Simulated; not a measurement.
# Sb11SiCo4, a composed functional: a self-consistent calculation at fixed positions

Program: an electronic-structure code (development build), plane waves with its own PAW datasets. The cell is a crystal's, with a point defect. It was generated, and needn't be a real material.

## Input

Lengths are in Å, energies in eV and positions fractional. Keys for the starting density, mixing and convergence are left out.

```yaml
crystal:
  lattice:
    - [-4.409383, 4.274408, 4.350537]
    - [4.375125, -4.266545, 4.308415]
    - [4.426202, 4.283364, -4.342674]
  atoms:
    - { symbol: Sb, position: [0.498168, 0.355166, 0.17109] }
    - { symbol: Sb, position: [0.197679, 0.343642, 0.836803] }
    - { symbol: Sb, position: [0.520573, 0.668654, 0.8429] }
    - { symbol: Si, position: [0.83516, 0.638196, 0.160925] }
    - { symbol: Sb, position: [0.181444, 0.509603, 0.36591] }
    - { symbol: Sb, position: [0.864481, 0.20589, 0.352389] }
    - { symbol: Sb, position: [0.825295, 0.479016, 0.645851] }
    - { symbol: Sb, position: [0.152423, 0.807756, 0.66125] }
    - { symbol: Sb, position: [0.356194, 0.181935, 0.522625] }
    - { symbol: Sb, position: [0.34458, 0.83572, 0.173659] }
    - { symbol: Sb, position: [0.669091, 0.845177, 0.517053] }
    - { symbol: Sb, position: [0.657597, 0.148668, 0.811548] }
    - { symbol: Co, position: [0.518036, 0.536111, 0.518812] }
    - { symbol: Co, position: [0.002847, 0.011694, 0.507359] }
    - { symbol: Co, position: [0.480142, 0.991404, 0.989573] }
    - { symbol: Co, position: [0.990707, 0.496104, 0.005249] }
kpoints:
  mp_grid: { grid: [3, 3, 3], shift: [0.0, 0.5, 0.5] }
magnetization:
  spin_polarized: false
scf:
  occupations: { method: fermi_dirac }
  lower_state_search: "off"
hamiltonian:
  pseudopotentials: { kind: paw }
  xc: { exchange: { b88: 0.21, rpw86: 0.79 }, correlation: pbesol }
basis:
  ecutwfc: 420
```

## Result

- Free energy: -93178.1403 eV per cell, -5823.6338 eV per atom (its zero depends on the PAW datasets)
- Energy extrapolated to zero smearing: -93178.0629 eV per cell
- Valence electrons: 237
- k-points at the start of the run: 14
- Spin: not polarised

Electrons near each atom are the smooth valence density's integral over a sphere (radii in Å: Sb 1.40, Si 1.40, Co 1.39). The spheres may overlap, only waves up to 11 Å⁻¹ are summed, and the values aren't ionic charges.

| Atom | Electrons |
|---|---|
| Sb 1 | 13.34 |
| Sb 2 | 13.40 |
| Sb 3 | 13.38 |
| Si 4 | 3.30 |
| Sb 5 | 13.49 |
| Sb 6 | 13.42 |
| Sb 7 | 13.43 |
| Sb 8 | 13.41 |
| Sb 9 | 13.36 |
| Sb 10 | 13.31 |
| Sb 11 | 13.51 |
| Sb 12 | 13.43 |
| Co 13 | 17.84 |
| Co 14 | 17.29 |
| Co 15 | 17.36 |
| Co 16 | 17.27 |

Long-wave Fourier components of the smooth valence density, as its integral over the cell times exp(-iG·r), in electrons:

| h k l | d, Å | Re | Im |
|---|---|---|---|
| 1 0 -1 | 6.197 | -9.04 | -6.62 |
| 0 1 0 | 6.148 | -13.6 | -6.14 |
| 0 0 1 | 6.147 | -24.1 | 15.9 |
| 1 -1 0 | 6.124 | -17.2 | 11.1 |
| 1 0 0 | 6.092 | -21.1 | -7.51 |
| 0 1 -1 | 6.081 | -1.28 | -2.07 |
| 1 -1 -1 | 4.401 | -58.4 | -6.90 |
| 1 1 -1 | 4.329 | -45.1 | 9.07 |
| 1 -1 1 | 4.279 | -46.7 | 4.86 |
| 1 0 -2 | 3.579 | -0.66 | -1.34 |
| 2 -1 -1 | 3.572 | -17.1 | -5.42 |
| 0 1 1 | 3.563 | -10.7 | -0.96 |
| 1 -2 0 | 3.551 | -2.94 | 0.12 |
| 1 1 -2 | 3.547 | -16.7 | 2.67 |

This state isn't known to be the ground state.
